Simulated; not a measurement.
# Cr2O4, r2SCAN: a self-consistent calculation at fixed positions

Program: an electronic-structure code (development build), plane waves with its own PAW datasets. The cell is a known structure type with other elements put in, at an estimated volume. It was generated, and needn't be a real material.

## Input

Lengths are in Å, energies in eV and positions fractional. Keys for the starting density, mixing and convergence are left out.

```yaml
crystal:
  lattice:
    - [4.53069506, 0.0, 0.0]
    - [0.0, 4.53069506, 0.0]
    - [0.0, 0.0, 2.97825999]
  atoms:
    - { symbol: Cr, position: [0.0, 0.0, 0.0], spin: 2.0 }
    - { symbol: Cr, position: [0.5, 0.5, 0.5], spin: 2.0 }
    - { symbol: O, position: [0.304, 0.304, 0.0] }
    - { symbol: O, position: [0.696, 0.696, 0.0] }
    - { symbol: O, position: [0.804, 0.196, 0.5] }
    - { symbol: O, position: [0.196, 0.804, 0.5] }
kpoints:
  mp_grid: { grid: [4, 4, 6], shift: [0.0, 0.0, 0.0] }
magnetization:
  spin_polarized: true
scf:
  occupations: { method: fermi_dirac }
hamiltonian:
  pseudopotentials: { kind: paw }
  xc: r2scan
basis:
  ecutwfc: 500
```

## Result

- Free energy: -9042.2278 eV per cell, -1507.0380 eV per atom (its zero depends on the PAW datasets)
- Energy extrapolated to zero smearing: -9042.2040 eV per cell
- Valence electrons: 52
- k-points at the start of the run: 24
- Spin: collinear
- Total spin moment of the cell: about 4.0 μB

Electrons near each atom are the smooth valence density's integral over a sphere (radii in Å: Cr 1.40, O 0.95). The spheres may overlap, only waves up to 11 Å⁻¹ are summed, and the values aren't ionic charges. The spin moments are the program's own, from other spheres that don't overlap.

| Atom | Electrons | Spin moment, μB |
|---|---|---|
| Cr 1 | 14.21 | 1.95 |
| Cr 2 | 14.21 | 1.95 |
| O 3 | 5.71 | -0.16 |
| O 4 | 5.71 | -0.16 |
| O 5 | 5.71 | -0.16 |
| O 6 | 5.71 | -0.16 |

Long-wave Fourier components of the smooth valence density, as its integral over the cell times exp(-iG·r), in electrons:

| h k l | d, Å | Re | Im |
|---|---|---|---|
| 1 1 0 | 3.204 | 21.1 | 0.00 |
| 1 -1 0 | 3.204 | 21.1 | 0.00 |
| 0 1 1 | 2.489 | 10.9 | 0.00 |
| 0 1 -1 | 2.489 | 10.9 | 0.00 |
| 1 0 1 | 2.489 | 10.9 | 0.00 |
| 1 0 -1 | 2.489 | 10.9 | 0.00 |
| 0 2 0 | 2.265 | 3.96 | 0.00 |
| 2 0 0 | 2.265 | 3.96 | 0.00 |
| 1 1 1 | 2.181 | -12.0 | 0.00 |
| 1 1 -1 | 2.181 | -12.0 | 0.00 |
| 1 -1 1 | 2.181 | 12.0 | 0.00 |
| 1 -1 -1 | 2.181 | 12.0 | 0.00 |
| 1 2 0 | 2.026 | 7.32 | 0.00 |
| 1 -2 0 | 2.026 | -7.32 | 0.00 |

This state isn't known to be the ground state.
